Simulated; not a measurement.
# S6Zr2, r2SCAN0: a self-consistent calculation at fixed positions

Program: an electronic-structure code (development build), plane waves with its own PAW datasets. The cell is a known structure type with other elements put in, at an estimated volume. It was generated, and needn't be a real material.

## Input

Lengths are in Å, energies in eV and positions fractional. Keys for the starting density, mixing and convergence are left out.

```yaml
crystal:
  lattice:
    - [5.094647, 0.0, 0.0]
    - [0.0, 3.550244, 0.0]
    - [-1.16157, 0.0, 8.823015]
  atoms:
    - { symbol: S, position: [0.888, 0.75, 0.169] }
    - { symbol: S, position: [0.112, 0.25, 0.831] }
    - { symbol: S, position: [0.455, 0.75, 0.175] }
    - { symbol: S, position: [0.545, 0.25, 0.825] }
    - { symbol: Zr, position: [0.715, 0.25, 0.343] }
    - { symbol: Zr, position: [0.285, 0.75, 0.657] }
    - { symbol: S, position: [0.764, 0.75, 0.553] }
    - { symbol: S, position: [0.236, 0.25, 0.447] }
kpoints:
  mp_grid: { grid: [3, 4, 1], shift: [0, 0, 0] }
magnetization:
  spin_polarized: false
scf:
  occupations: { method: fermi_dirac }
hamiltonian:
  pseudopotentials: { kind: paw }
  xc: r2scan0
basis:
  ecutwfc: 500
```

## Result

The hybrid ran on the mesh above. Its free energy and density were then corrected to a 4×5×2 mesh, by adding the change that an r2SCAN run showed between the two meshes.

- Free energy: -13833.4340 eV per cell, -1729.1793 eV per atom (its zero depends on the PAW datasets)
- Valence electrons: 60
- k-points at the start of the run: 6
- Spin: not polarised

Electrons near each atom are the smooth valence density's integral over a sphere (radii in Å: S 1.32, Zr 1.40). The spheres may overlap, only waves up to 11 Å⁻¹ are summed, and the values aren't ionic charges.

| Atom | Electrons |
|---|---|
| S 1 | 5.37 |
| S 2 | 5.37 |
| S 3 | 5.38 |
| S 4 | 5.38 |
| Zr 5 | 10.03 |
| Zr 6 | 10.03 |
| S 7 | 5.54 |
| S 8 | 5.54 |

Long-wave Fourier components of the smooth valence density, as its integral over the cell times exp(-iG·r), in electrons:

| h k l | d, Å | Re | Im |
|---|---|---|---|
| 0 0 1 | 8.823 | -12.0 | 0.00 |
| 1 0 0 | 5.051 | -4.85 | 0.00 |
| 1 0 -1 | 4.653 | -13.0 | 0.00 |
| 0 0 2 | 4.412 | -8.84 | 0.00 |
| 1 0 1 | 4.156 | 13.5 | 0.00 |
| 1 0 -2 | 3.561 | 8.94 | 0.00 |
| 0 1 1 | 3.294 | -2.32 | 0.00 |
| 0 1 -1 | 3.294 | 2.32 | 0.00 |
| 1 0 2 | 3.127 | -3.23 | 0.00 |
| 0 0 3 | 2.941 | -1.16 | 0.00 |
| 1 1 0 | 2.905 | 3.92 | 0.00 |
| 1 -1 0 | 2.905 | -3.92 | 0.00 |
| 1 1 -1 | 2.822 | -3.07 | 0.00 |
| 1 -1 -1 | 2.822 | 3.07 | 0.00 |

This state isn't known to be the ground state.
